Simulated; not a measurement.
# Cl10Li2Gd4, PBE: a self-consistent calculation at fixed positions

Program: an electronic-structure code (development build), plane waves with its own PAW datasets. The cell is a known structure type with other elements put in, at an estimated volume. It was generated, and needn't be a real material.

## Input

Lengths are in Å, energies in eV and positions fractional. Keys for the starting density, mixing and convergence are left out.

```yaml
crystal:
  lattice:
    - [0.0, 6.567546, 0.0]
    - [7.715454, -3.283773, 0.0]
    - [0.696677, 0.0, -7.182723]
  atoms:
    - { symbol: Cl, position: [0.2891, 0.4392, 0.6852] }
    - { symbol: Cl, position: [0.8499, 0.5608, 0.8148] }
    - { symbol: Cl, position: [0.7109, 0.5608, 0.3148] }
    - { symbol: Cl, position: [0.1501, 0.4392, 0.1852] }
    - { symbol: Cl, position: [0.5312, 0.8172, 0.9267] }
    - { symbol: Cl, position: [0.714, 0.1828, 0.5733] }
    - { symbol: Cl, position: [0.4688, 0.1828, 0.0733] }
    - { symbol: Cl, position: [0.286, 0.8172, 0.4267] }
    - { symbol: Cl, position: [0.0682, 0.0, 0.75] }
    - { symbol: Cl, position: [0.9318, 0.0, 0.25] }
    - { symbol: Li, position: [0.5, 0.5, 0.0] }
    - { symbol: Li, position: [0.0, 0.5, 0.5] }
    - { symbol: Gd, position: [0.66897, 0.79288, 0.56761] }
    - { symbol: Gd, position: [0.87609, 0.20712, 0.93239] }
    - { symbol: Gd, position: [0.33103, 0.20712, 0.43239] }
    - { symbol: Gd, position: [0.12391, 0.79288, 0.06761] }
kpoints:
  mp_grid: { grid: [3, 3, 3], shift: [0.0, 0.5, 0.0] }
magnetization:
  spin_polarized: false
scf:
  occupations: { method: gaussian, width: 0.2069 }
  lower_state_search: "off"
hamiltonian:
  pseudopotentials: { kind: paw }
  xc: pbe
basis:
  ecutwfc: 420
```

## Result

- Free energy: -48538.8617 eV per cell, -3033.6789 eV per atom (its zero depends on the PAW datasets)
- Energy extrapolated to zero smearing: -48537.3467 eV per cell
- Valence electrons: 148
- k-points at the start of the run: 10
- Spin: not polarised

Electrons near each atom are the smooth valence density's integral over a sphere (radii in Å: Cl 1.28, Li 1.40, Gd 1.40). The spheres may overlap, only waves up to 11 Å⁻¹ are summed, and the values aren't ionic charges.

| Atom | Electrons |
|---|---|
| Cl 1 | 6.26 |
| Cl 2 | 6.26 |
| Cl 3 | 6.26 |
| Cl 4 | 6.26 |
| Cl 5 | 6.27 |
| Cl 6 | 6.27 |
| Cl 7 | 6.27 |
| Cl 8 | 6.27 |
| Cl 9 | 6.29 |
| Cl 10 | 6.29 |
| Li 11 | 2.65 |
| Li 12 | 2.65 |
| Gd 13 | 15.87 |
| Gd 14 | 15.87 |
| Gd 15 | 15.87 |
| Gd 16 | 15.87 |

Long-wave Fourier components of the smooth valence density, as its integral over the cell times exp(-iG·r), in electrons:

| h k l | d, Å | Re | Im |
|---|---|---|---|
| 0 1 0 | 7.679 | 11.5 | 0.00 |
| 1 0 0 | 6.039 | 7.37 | 0.00 |
| 1 -1 0 | 6.039 | 7.37 | 0.00 |
| 1 0 1 | 4.711 | 4.58 | 0.00 |
| 1 -1 -1 | 4.711 | -4.58 | 0.00 |
| 1 0 -1 | 4.538 | 39.3 | 0.00 |
| 1 -1 1 | 4.538 | -39.3 | 0.00 |
| 1 1 0 | 4.038 | -1.26 | 0.00 |
| 1 -2 0 | 4.038 | -1.26 | 0.00 |
| 0 2 0 | 3.840 | -28.9 | 0.00 |
| 1 1 1 | 3.640 | 39.7 | 0.00 |
| 1 -2 -1 | 3.640 | -39.7 | 0.00 |
| 0 0 2 | 3.591 | 25.7 | 0.00 |
| 1 1 -1 | 3.411 | 22.7 | 0.00 |

This state isn't known to be the ground state.
